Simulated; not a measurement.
# Cu4Mn2, revPBE: a self-consistent calculation at fixed positions

Program: an electronic-structure code (development build), plane waves with its own PAW datasets. The cell is a known structure type with other elements put in, at an estimated volume. It was generated, and needn't be a real material.

## Input

Lengths are in Å, energies in eV and positions fractional. Keys for the starting density, mixing and convergence are left out.

```yaml
crystal:
  lattice:
    - [0.0, 0.0, 3.341439]
    - [5.330549, -3.783509, 1.670719]
    - [3.401602, 3.783509, -1.670719]
  atoms:
    - { symbol: Cu, position: [0.2423, 0.84, 0.3246], spin: 1, spin_axis: [0.63521, 0.70652, -0.31199] }
    - { symbol: Cu, position: [0.7577, 0.16, 0.6754], spin: -1, spin_axis: [0.63521, 0.70652, -0.31199] }
    - { symbol: Cu, position: [0.0991, 0.5735, 0.7717], spin: 1, spin_axis: [0.63521, 0.70652, -0.31199] }
    - { symbol: Cu, position: [0.9009, 0.4265, 0.2283], spin: -1, spin_axis: [0.63521, 0.70652, -0.31199] }
    - { symbol: Mn, position: [0.534, 0.847, 0.915], spin: 4.5, spin_axis: [0.63521, 0.70652, -0.31199] }
    - { symbol: Mn, position: [0.466, 0.153, 0.085], spin: -4.5, spin_axis: [0.63521, 0.70652, -0.31199] }
kpoints:
  mp_grid: { grid: [6, 3, 4], shift: [0.0, 0.5, 0.0] }
magnetization:
  noncollinear: true
  spin_orbit: false
scf:
  occupations: { method: fermi_dirac }
hamiltonian:
  pseudopotentials: { kind: paw }
  xc: revpbe
basis:
  ecutwfc: 420
```

## Result

- Free energy: -34316.0564 eV per cell, -5719.3427 eV per atom (its zero depends on the PAW datasets)
- Energy extrapolated to zero smearing: -34316.0062 eV per cell
- Valence electrons: 106
- k-points at the start of the run: 38
- Spin: spinor wavefunctions
- Total spin moment of the cell: about (0.0, 0.0, 0.0) μB

Electrons near each atom are the smooth valence density's integral over a sphere (radii in Å: Cu 1.40, Mn 1.40). The spheres may overlap, only waves up to 11 Å⁻¹ are summed, and the values aren't ionic charges. The spin moments are the program's own, under a smooth weight round each atom that overlaps its neighbours', so an atom can show some of a neighbour's spin and they needn't add up to the total.

| Atom | Electrons | Spin moment (x, y, z), μB |
|---|---|---|
| Cu 1 | 18.19 | 0.03, 0.04, -0.01 |
| Cu 2 | 18.19 | -0.03, -0.04, 0.01 |
| Cu 3 | 18.16 | 0.05, 0.05, -0.02 |
| Cu 4 | 18.16 | -0.05, -0.05, 0.02 |
| Mn 5 | 14.17 | 2.14, 2.38, -1.05 |
| Mn 6 | 14.17 | -2.14, -2.38, 1.05 |

Long-wave Fourier components of the smooth valence density, as its integral over the cell times exp(-iG·r), in electrons:

| h k l | d, Å | Re | Im |
|---|---|---|---|
| 0 1 0 | 6.494 | 2.85 | 0.00 |
| 0 0 1 | 5.054 | 11.5 | 0.00 |
| 0 1 1 | 4.231 | 0.17 | 0.00 |
| 0 1 -1 | 3.784 | -0.28 | 0.00 |
| 0 2 0 | 3.247 | -2.06 | 0.00 |
| 1 0 -1 | 3.108 | -3.54 | 0.00 |
| 1 1 0 | 3.108 | -3.54 | 0.00 |
| 1 0 0 | 3.057 | 4.92 | 0.00 |
| 1 1 -1 | 3.057 | 4.92 | 0.00 |
| 0 2 1 | 2.886 | 38.1 | 0.00 |
| 1 -1 -1 | 2.604 | 26.9 | 0.00 |
| 1 2 0 | 2.604 | 26.9 | 0.00 |
| 0 2 -1 | 2.599 | -32.5 | 0.00 |
| 0 0 2 | 2.527 | -32.5 | 0.00 |

This state isn't known to be the ground state.
